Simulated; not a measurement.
# Ag3O3, r2SCAN: a self-consistent calculation at fixed positions

Program: an electronic-structure code (development build), plane waves with its own PAW datasets. The cell is a crystal's, with a point defect. It was generated, and needn't be a real material.

## Input

Lengths are in Å, energies in eV and positions fractional. Keys for the starting density, mixing and convergence are left out.

```yaml
crystal:
  lattice:
    - [5.057285, 2.994781, 1.114917]
    - [-4.899237, 2.696883, 1.175989]
    - [-0.178963, -5.735035, 1.255133]
  atoms:
    - { symbol: Ag, position: [0.509095, 0.505284, 0.011076] }
    - { symbol: Ag, position: [0.013192, 0.515067, 0.502938] }
    - { symbol: Ag, position: [0.49218, 0.997818, 0.500902] }
    - { symbol: O, position: [0.858777, 0.131281, 0.993066] }
    - { symbol: O, position: [0.968434, 0.840717, 0.111364] }
    - { symbol: O, position: [0.11812, 0.996524, 0.853042] }
kpoints:
  mp_grid: { grid: [6, 6, 5], shift: [0.5, 0.5, 0.5] }
magnetization:
  spin_polarized: false
scf:
  occupations: { method: fermi_dirac }
  lower_state_search: "off"
hamiltonian:
  pseudopotentials: { kind: paw }
  xc: r2scan
total_charge: -2
basis:
  ecutwfc: 500
```

## Result

- Free energy: -24489.5922 eV per cell, -4081.5987 eV per atom (its zero depends on the PAW datasets)
- Energy extrapolated to zero smearing: -24489.5180 eV per cell
- Valence electrons: 77
- k-points at the start of the run: 90
- Spin: not polarised

Electrons near each atom are the smooth valence density's integral over a sphere (radii in Å: Ag 1.40, O 0.95). The spheres may overlap, only waves up to 11 Å⁻¹ are summed, and the values aren't ionic charges.

| Atom | Electrons |
|---|---|
| Ag 1 | 18.22 |
| Ag 2 | 18.10 |
| Ag 3 | 18.14 |
| O 4 | 5.52 |
| O 5 | 5.53 |
| O 6 | 5.53 |

Long-wave Fourier components of the smooth valence density, as its integral over the cell times exp(-iG·r), in electrons:

| h k l | d, Å | Re | Im |
|---|---|---|---|
| 1 0 -1 | 5.085 | -9.60 | 4.66 |
| 1 -1 0 | 4.971 | -9.05 | -3.47 |
| 0 1 -1 | 4.830 | -9.74 | -5.15 |
| 0 0 1 | 3.304 | -2.35 | 0.34 |
| 1 0 0 | 3.265 | -2.35 | 0.38 |
| 0 1 0 | 3.262 | -2.91 | 2.50 |
| 2 -1 -1 | 2.944 | -15.1 | -1.69 |
| 1 1 -2 | 2.856 | -15.1 | 1.16 |
| 1 -2 1 | 2.795 | -14.7 | 0.15 |
| 1 -1 -1 | 2.795 | 39.2 | 0.96 |
| 1 -1 1 | 2.711 | 38.6 | -0.22 |
| 1 1 -1 | 2.699 | 37.2 | -1.44 |
| 2 0 -2 | 2.543 | 27.9 | 8.56 |
| 2 -2 0 | 2.486 | 28.8 | -8.31 |

This state isn't known to be the ground state.
